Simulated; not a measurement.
# BiBa2Sb2, r2SCAN: a self-consistent calculation at fixed positions

Program: an electronic-structure code (development build), plane waves with its own PAW datasets. The cell is strained, with displaced atoms. It was generated, and needn't be a real material.

## Input

Lengths are in Å, energies in eV and positions fractional. Keys for the starting density, mixing and convergence are left out.

```yaml
crystal:
  lattice:
    - [-2.325901, 3.767096, 4.799008]
    - [4.722078, 0.004846, 0.030329]
    - [2.333658, 3.758985, -4.788946]
  atoms:
    - { symbol: Bi, position: [0.04594, 0.980571, 0.030202] }
    - { symbol: Ba, position: [0.738258, 0.233891, 0.319966] }
    - { symbol: Ba, position: [0.27433, 0.858714, 0.780438] }
    - { symbol: Sb, position: [0.689692, 0.611758, 0.657189] }
    - { symbol: Sb, position: [0.30093, 0.496436, 0.329699] }
kpoints:
  mp_grid: { grid: [3, 4, 3], shift: [0.0, 0.0, 0.0] }
magnetization:
  spin_polarized: false
scf:
  occupations: { method: fermi_dirac }
  lower_state_search: "off"
hamiltonian:
  pseudopotentials: { kind: paw }
  xc: r2scan
basis:
  ecutwfc: 500
```

## Result

- Free energy: -37341.1772 eV per cell, -7468.2354 eV per atom (its zero depends on the PAW datasets)
- Energy extrapolated to zero smearing: -37341.1526 eV per cell
- Valence electrons: 65
- k-points at the start of the run: 19
- Spin: not polarised

Electrons near each atom are the smooth valence density's integral over a sphere (radii in Å: Bi 1.40, Ba 1.40, Sb 1.40). The spheres may overlap, only waves up to 11 Å⁻¹ are summed, and the values aren't ionic charges.

| Atom | Electrons |
|---|---|
| Bi 1 | 12.96 |
| Ba 2 | 7.44 |
| Ba 3 | 7.48 |
| Sb 4 | 13.27 |
| Sb 5 | 13.23 |

Long-wave Fourier components of the smooth valence density, as its integral over the cell times exp(-iG·r), in electrons:

| h k l | d, Å | Re | Im |
|---|---|---|---|
| 1 0 0 | 5.935 | 1.56 | -3.68 |
| 0 0 1 | 5.919 | -2.73 | -2.28 |
| 1 0 -1 | 4.809 | 23.1 | -4.70 |
| 0 1 0 | 4.260 | -5.26 | 7.14 |
| 1 -1 -1 | 4.217 | -12.1 | -10.4 |
| 0 1 1 | 4.003 | 5.74 | 3.85 |
| 1 -1 0 | 3.996 | 13.1 | -1.44 |
| 1 0 1 | 3.763 | 4.51 | -8.93 |
| 1 1 0 | 3.096 | 13.8 | -3.33 |
| 0 1 -1 | 3.088 | 27.2 | -2.72 |
| 2 -1 -1 | 3.059 | 21.4 | 2.75 |
| 1 -1 -2 | 3.058 | 18.8 | 7.04 |
| 2 0 0 | 2.967 | -13.6 | -4.53 |
| 0 0 2 | 2.960 | -6.20 | 0.20 |

This state isn't known to be the ground state.
